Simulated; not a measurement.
# La2Ni2H4, PBE: a self-consistent calculation at fixed positions

Program: an electronic-structure code (development build), plane waves with its own PAW datasets. The cell is a known structure type with other elements put in, at an estimated volume. It was generated, and needn't be a real material.

## Input

Lengths are in Å, energies in eV and positions fractional. Keys for the starting density, mixing and convergence are left out.

```yaml
crystal:
  lattice:
    - [3.830975, 0.0, 0.0]
    - [1.915487, -4.669301, 0.0]
    - [0.0, 0.0, -7.577474]
  atoms:
    - { symbol: La, position: [0.44029, 0.11942, 0.75] }
    - { symbol: La, position: [0.55971, 0.88058, 0.25] }
    - { symbol: Ni, position: [0.72661, 0.54678, 0.75] }
    - { symbol: Ni, position: [0.27339, 0.45322, 0.25] }
    - { symbol: H, position: [0.1543, 0.6914, 0.9448] }
    - { symbol: H, position: [0.8457, 0.3086, 0.4448] }
    - { symbol: H, position: [0.8457, 0.3086, 0.0552] }
    - { symbol: H, position: [0.1543, 0.6914, 0.5552] }
kpoints:
  mp_grid: { grid: [5, 4, 3], shift: [0.0, 0.0, 0.5] }
magnetization:
  spin_polarized: false
scf:
  occupations: { method: fermi_dirac, width: 0.0989 }
  lower_state_search: "off"
hamiltonian:
  pseudopotentials: { kind: paw }
  xc: pbe
basis:
  ecutwfc: 420
```

## Result

- Free energy: -24239.8903 eV per cell, -3029.9863 eV per atom (its zero depends on the PAW datasets)
- Energy extrapolated to zero smearing: -24239.8188 eV per cell
- Valence electrons: 62
- k-points at the start of the run: 22
- Spin: not polarised

Electrons near each atom are the smooth valence density's integral over a sphere (radii in Å: La 1.40, Ni 1.38, H 0.66). The spheres may overlap, only waves up to 11 Å⁻¹ are summed, and the values aren't ionic charges.

| Atom | Electrons |
|---|---|
| La 1 | 8.22 |
| La 2 | 8.22 |
| Ni 3 | 17.37 |
| Ni 4 | 17.37 |
| H 5 | 0.51 |
| H 6 | 0.51 |
| H 7 | 0.51 |
| H 8 | 0.51 |

Long-wave Fourier components of the smooth valence density, as its integral over the cell times exp(-iG·r), in electrons:

| h k l | d, Å | Re | Im |
|---|---|---|---|
| 0 1 0 | 4.669 | -21.9 | 0.00 |
| 0 1 1 | 3.975 | -1.83 | 0.00 |
| 0 1 -1 | 3.975 | 1.83 | 0.00 |
| 0 0 2 | 3.789 | -38.8 | 0.00 |
| 1 0 0 | 3.544 | -11.9 | 0.00 |
| 1 1 0 | 3.544 | -11.9 | 0.00 |
| 1 0 1 | 3.211 | -23.8 | 0.00 |
| 1 0 -1 | 3.211 | 23.8 | 0.00 |
| 1 1 1 | 3.211 | 23.8 | 0.00 |
| 1 1 -1 | 3.211 | -23.8 | 0.00 |
| 0 1 2 | 2.942 | 19.4 | 0.00 |
| 0 1 -2 | 2.942 | 19.4 | 0.00 |
| 1 0 2 | 2.588 | 10.5 | 0.00 |
| 1 0 -2 | 2.588 | 10.5 | 0.00 |

This state isn't known to be the ground state.
